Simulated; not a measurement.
# Au4Pb2P4, r2SCAN: a self-consistent calculation at fixed positions

Program: an electronic-structure code (development build), plane waves with its own PAW datasets. The cell is strained, with displaced atoms. It was generated, and needn't be a real material.

## Input

Lengths are in Å, energies in eV and positions fractional. Keys for the starting density, mixing and convergence are left out.

```yaml
crystal:
  lattice:
    - [3.326577, 0.013082, 0.013156]
    - [1.640305, -5.831245, -0.007226]
    - [-0.045604, -0.027237, -11.628203]
  atoms:
    - { symbol: Au, position: [0.22374, 0.553407, 0.747738] }
    - { symbol: Au, position: [0.776911, 0.453116, 0.253327] }
    - { symbol: Au, position: [0.007608, 0.999283, 0.001519] }
    - { symbol: Au, position: [0.996492, 0.004768, 0.496301] }
    - { symbol: Pb, position: [0.47775, 0.044812, 0.746789] }
    - { symbol: Pb, position: [0.514833, 0.951201, 0.252667] }
    - { symbol: P, position: [0.191114, 0.595975, 0.95686] }
    - { symbol: P, position: [0.793937, 0.393899, 0.453619] }
    - { symbol: P, position: [0.8039, 0.399618, 0.042442] }
    - { symbol: P, position: [0.212796, 0.589954, 0.550298] }
kpoints:
  mp_grid: { grid: [6, 3, 2], shift: [0.5, 0.5, 0.0] }
magnetization:
  spin_polarized: false
scf:
  occupations: { method: fermi_dirac }
  lower_state_search: "off"
hamiltonian:
  pseudopotentials: { kind: paw }
  xc: r2scan
basis:
  ecutwfc: 500
```

## Result

- Free energy: -79533.7569 eV per cell, -7953.3757 eV per atom (its zero depends on the PAW datasets)
- Energy extrapolated to zero smearing: -79533.6920 eV per cell
- Valence electrons: 124
- k-points at the start of the run: 18
- Spin: not polarised

Electrons near each atom are the smooth valence density's integral over a sphere (radii in Å: Au 1.40, Pb 1.40, P 1.39). The spheres may overlap, only waves up to 11 Å⁻¹ are summed, and the values aren't ionic charges.

| Atom | Electrons |
|---|---|
| Au 1 | 17.95 |
| Au 2 | 17.91 |
| Au 3 | 17.89 |
| Au 4 | 17.90 |
| Pb 5 | 11.90 |
| Pb 6 | 11.91 |
| P 7 | 4.79 |
| P 8 | 4.84 |
| P 9 | 4.79 |
| P 10 | 4.76 |

Long-wave Fourier components of the smooth valence density, as its integral over the cell times exp(-iG·r), in electrons:

| h k l | d, Å | Re | Im |
|---|---|---|---|
| 0 0 1 | 11.628 | -1.04 | -0.47 |
| 0 1 0 | 5.838 | 11.4 | 0.10 |
| 0 0 2 | 5.814 | -10.4 | 0.47 |
| 0 1 1 | 5.227 | -5.69 | 0.39 |
| 0 1 -1 | 5.207 | 5.89 | 1.19 |
| 0 1 2 | 4.129 | 30.7 | -1.19 |
| 0 1 -2 | 4.110 | 30.1 | -1.76 |
| 0 0 3 | 3.876 | 2.96 | -1.25 |
| 0 1 3 | 3.236 | -0.97 | -1.13 |
| 0 1 -3 | 3.222 | -0.32 | 2.12 |
| 1 0 0 | 3.206 | 15.5 | -0.69 |
| 1 1 0 | 3.192 | 15.2 | -1.20 |
| 1 0 -1 | 3.098 | -27.0 | -0.49 |
| 1 1 -1 | 3.083 | 28.3 | -0.34 |

This state isn't known to be the ground state.
